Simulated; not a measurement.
# W2Se4, LDA: a self-consistent calculation at fixed positions

Program: an electronic-structure code (development build), plane waves with its own PAW datasets. The cell is a known structure type with other elements put in, at an estimated volume. It was generated, and needn't be a real material.

## Input

Lengths are in Å, energies in eV and positions fractional. Keys for the starting density, mixing and convergence are left out.

```yaml
crystal:
  lattice:
    - [1.66750407, 2.88820107, 0.0]
    - [-1.66750407, 2.88820107, 0.0]
    - [0.0, 0.0, 13.1093112]
  atoms:
    - { symbol: W, position: [0.33333, 0.33334, 0.25], spin: 1, spin_axis: [0.69904, 0.63712, -0.32467] }
    - { symbol: W, position: [0.66666, 0.66667, 0.75], spin: 1, spin_axis: [-0.12301, -0.5428, -0.8308] }
    - { symbol: Se, position: [0.33333, 0.33334, 0.625] }
    - { symbol: Se, position: [0.66666, 0.66667, 0.125] }
    - { symbol: Se, position: [0.33333, 0.33334, 0.875] }
    - { symbol: Se, position: [0.66667, 0.66667, 0.375] }
kpoints:
  mp_grid: { grid: [6, 6, 2], shift: [0.0, 0.0, 0.5] }
magnetization:
  noncollinear: true
  spin_orbit: false
scf:
  occupations: { method: fermi_dirac, width: 0.0139 }
hamiltonian:
  pseudopotentials: { kind: paw }
  xc: lda
basis:
  ecutwfc: 420
```

## Result

- Free energy: -41796.2349 eV per cell, -6966.0392 eV per atom (its zero depends on the PAW datasets)
- Energy extrapolated to zero smearing: -41796.2349 eV per cell
- Valence electrons: 92
- k-points at the start of the run: 7
- Spin: spinor wavefunctions, with every site's spin moment under 0.01 μB

Electrons near each atom are the smooth valence density's integral over a sphere (radii in Å: W 1.40, Se 1.40). The spheres may overlap, only waves up to 11 Å⁻¹ are summed, and the values aren't ionic charges.

| Atom | Electrons |
|---|---|
| W 1 | 12.64 |
| W 2 | 12.64 |
| Se 3 | 15.23 |
| Se 4 | 15.23 |
| Se 5 | 15.23 |
| Se 6 | 15.23 |

Long-wave Fourier components of the smooth valence density, as its integral over the cell times exp(-iG·r), in electrons:

| h k l | d, Å | Re | Im |
|---|---|---|---|
| 0 0 2 | 6.555 | -24.0 | 0.00 |
| 0 0 4 | 3.277 | -29.8 | 0.00 |
| 0 1 0 | 2.888 | -28.3 | 0.00 |
| 1 0 0 | 2.888 | -28.3 | 0.00 |
| 1 1 0 | 2.888 | -28.3 | 0.00 |
| 0 1 1 | 2.821 | 13.8 | 0.00 |
| 0 1 -1 | 2.821 | -13.8 | 0.00 |
| 1 0 1 | 2.821 | 13.8 | 0.00 |
| 1 0 -1 | 2.821 | -13.8 | 0.00 |
| 1 1 1 | 2.821 | -13.8 | 0.00 |
| 1 1 -1 | 2.821 | 13.8 | 0.00 |
| 0 1 2 | 2.643 | 6.19 | 0.00 |
| 0 1 -2 | 2.643 | 6.19 | 0.00 |
| 1 0 2 | 2.643 | 6.19 | 0.00 |

This state isn't known to be the ground state.
